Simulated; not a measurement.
# Br2AgSb, B3LYP: a self-consistent calculation at fixed positions

Program: an electronic-structure code (development build), plane waves with its own PAW datasets. The cell is a known structure type with other elements put in, then strained and with its atoms displaced. It was generated, and needn't be a real material.

## Input

Lengths are in Å, energies in eV and positions fractional. Keys for the starting density, mixing and convergence are left out.

```yaml
crystal:
  lattice:
    - [4.328057, 0.044034, 0.017222]
    - [-2.125894, 3.679685, -0.055001]
    - [-2.123192, 1.124409, 7.090842]
  atoms:
    - { symbol: Br, position: [0.242702, 0.712028, 0.773497] }
    - { symbol: Br, position: [0.764941, 0.228131, 0.260778] }
    - { symbol: Ag, position: [0.507728, 0.516753, 0.484485] }
    - { symbol: Sb, position: [0.999851, 0.03274, 0.978018] }
kpoints:
  mp_grid: { grid: [3, 3, 2], shift: [0, 0, 0] }
magnetization:
  spin_polarized: false
scf:
  occupations: { method: gaussian, width: 0.1443 }
hamiltonian:
  pseudopotentials: { kind: paw }
  xc: b3lyp
basis:
  ecutwfc: 420
```

## Result

The hybrid ran on the mesh above. Its free energy and density were then corrected to a 5×5×3 mesh, by adding the change that a BLYP run showed between the two meshes.

- Free energy: -19690.0040 eV per cell, -4922.5010 eV per atom (its zero depends on the PAW datasets)
- Valence electrons: 48
- k-points at the start of the run: 10
- Spin: not polarised

Electrons near each atom are the smooth valence density's integral over a sphere (radii in Å: Br 1.40, Ag 1.40, Sb 1.40). The spheres may overlap, only waves up to 11 Å⁻¹ are summed, and the values aren't ionic charges.

| Atom | Electrons |
|---|---|
| Br 1 | 6.06 |
| Br 2 | 6.04 |
| Ag 3 | 17.84 |
| Sb 4 | 12.87 |

Long-wave Fourier components of the smooth valence density, as its integral over the cell times exp(-iG·r), in electrons:

| h k l | d, Å | Re | Im |
|---|---|---|---|
| 0 0 1 | 7.113 | -3.80 | 0.02 |
| 1 0 0 | 3.709 | -3.60 | 0.76 |
| 0 1 0 | 3.661 | -4.60 | -0.69 |
| 1 -1 -1 | 3.636 | -4.57 | 1.26 |
| 1 0 -1 | 3.560 | 16.5 | -4.04 |
| 0 0 2 | 3.557 | 16.2 | 7.01 |
| 1 -1 0 | 3.519 | 16.5 | 4.35 |
| 0 1 1 | 3.469 | 16.6 | -1.35 |
| 0 1 -1 | 3.077 | 26.8 | -3.88 |
| 1 0 1 | 3.071 | 27.5 | 1.08 |
| 1 -1 -2 | 3.014 | 27.2 | -2.36 |
| 1 0 -2 | 2.833 | -4.48 | 0.47 |
| 1 -1 1 | 2.824 | -4.27 | 0.99 |
| 0 1 2 | 2.762 | -3.84 | -0.47 |

This state isn't known to be the ground state.
